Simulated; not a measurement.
# BiCe5C6, r2SCAN: a self-consistent calculation at fixed positions

Program: an electronic-structure code (development build), plane waves with its own PAW datasets. The system is an isolated atom, molecule or cluster in a periodic box.

## Input

Lengths are in Å, energies in eV and positions fractional. Keys for the starting density, mixing and convergence are left out.

```yaml
crystal:
  lattice:
    - [13.471122, 0.0, 0.0]
    - [0.0, 14.411211, 0.0]
    - [0.0, 0.0, 17.273585]
  atoms:
    - { symbol: Bi, position: [0.63297041, 0.360767778, 0.544911268] }
    - { symbol: Ce, position: [0.61682405, 0.577676127, 0.621705951] }
    - { symbol: C, position: [0.562697682, 0.608067658, 0.499620754] }
    - { symbol: C, position: [0.453701506, 0.542030548, 0.617419555] }
    - { symbol: Ce, position: [0.638334806, 0.523834573, 0.405514815] }
    - { symbol: Ce, position: [0.415136792, 0.391154743, 0.640497957] }
    - { symbol: C, position: [0.474222108, 0.488023931, 0.400264269] }
    - { symbol: Ce, position: [0.436515187, 0.338072622, 0.426082287] }
    - { symbol: C, position: [0.361665194, 0.422141478, 0.518474567] }
    - { symbol: C, position: [0.583735244, 0.555719907, 0.28205123] }
    - { symbol: Ce, position: [0.397357439, 0.573060403, 0.495288589] }
    - { symbol: C, position: [0.541295629, 0.661927378, 0.71794877] }
kpoints:
  mp_grid: { grid: [1, 1, 1], shift: [0.0, 0.0, 0.0] }
magnetization:
  spin_polarized: false
scf:
  occupations: { method: fermi_dirac }
  lower_state_search: standard
hamiltonian:
  pseudopotentials: { kind: paw }
  xc: r2scan
total_charge: -1
basis:
  ecutwfc: 500
```

## Result

- Free energy: -46851.4799 eV per cell, -3904.2900 eV per atom (its zero depends on the PAW datasets)
- Energy extrapolated to zero smearing: -46851.0941 eV per cell
- Valence electrons: 100
- k-points at the start of the run: 1
- Spin: not polarised

Electrons near each atom are the smooth valence density's integral over a sphere (radii in Å: Bi 1.40, Ce 1.40, C 1.06). The spheres may overlap, only waves up to 11 Å⁻¹ are summed, and the values aren't ionic charges.

| Atom | Electrons |
|---|---|
| Bi 1 | 12.89 |
| Ce 2 | 9.62 |
| C 3 | 3.69 |
| C 4 | 3.67 |
| Ce 5 | 9.61 |
| Ce 6 | 9.51 |
| C 7 | 3.66 |
| Ce 8 | 9.53 |
| C 9 | 3.74 |
| C 10 | 3.18 |
| Ce 11 | 9.69 |
| C 12 | 3.18 |

Long-wave Fourier components of the smooth valence density, as its integral over the cell times exp(-iG·r), in electrons:

| h k l | d, Å | Re | Im |
|---|---|---|---|
| 0 0 1 | 17.274 | -77.4 | 9.93 |
| 0 1 0 | 14.411 | -76.4 | -9.61 |
| 1 0 0 | 13.471 | -76.7 | 10.3 |
| 0 1 1 | 11.066 | 58.2 | 5.82 |
| 0 1 -1 | 11.066 | 60.0 | 17.3 |
| 1 0 1 | 10.623 | 58.9 | -14.2 |
| 1 0 -1 | 10.623 | 57.8 | 1.39 |
| 1 1 0 | 9.841 | 54.2 | -1.86 |
| 1 -1 0 | 9.841 | 62.4 | -14.3 |
| 0 0 2 | 8.637 | 33.0 | -10.9 |
| 1 1 1 | 8.551 | -44.2 | 0.85 |
| 1 1 -1 | 8.551 | -43.5 | -7.56 |
| 1 -1 1 | 8.551 | -49.2 | 17.9 |
| 1 -1 -1 | 8.551 | -40.8 | 7.72 |

This state isn't known to be the ground state.
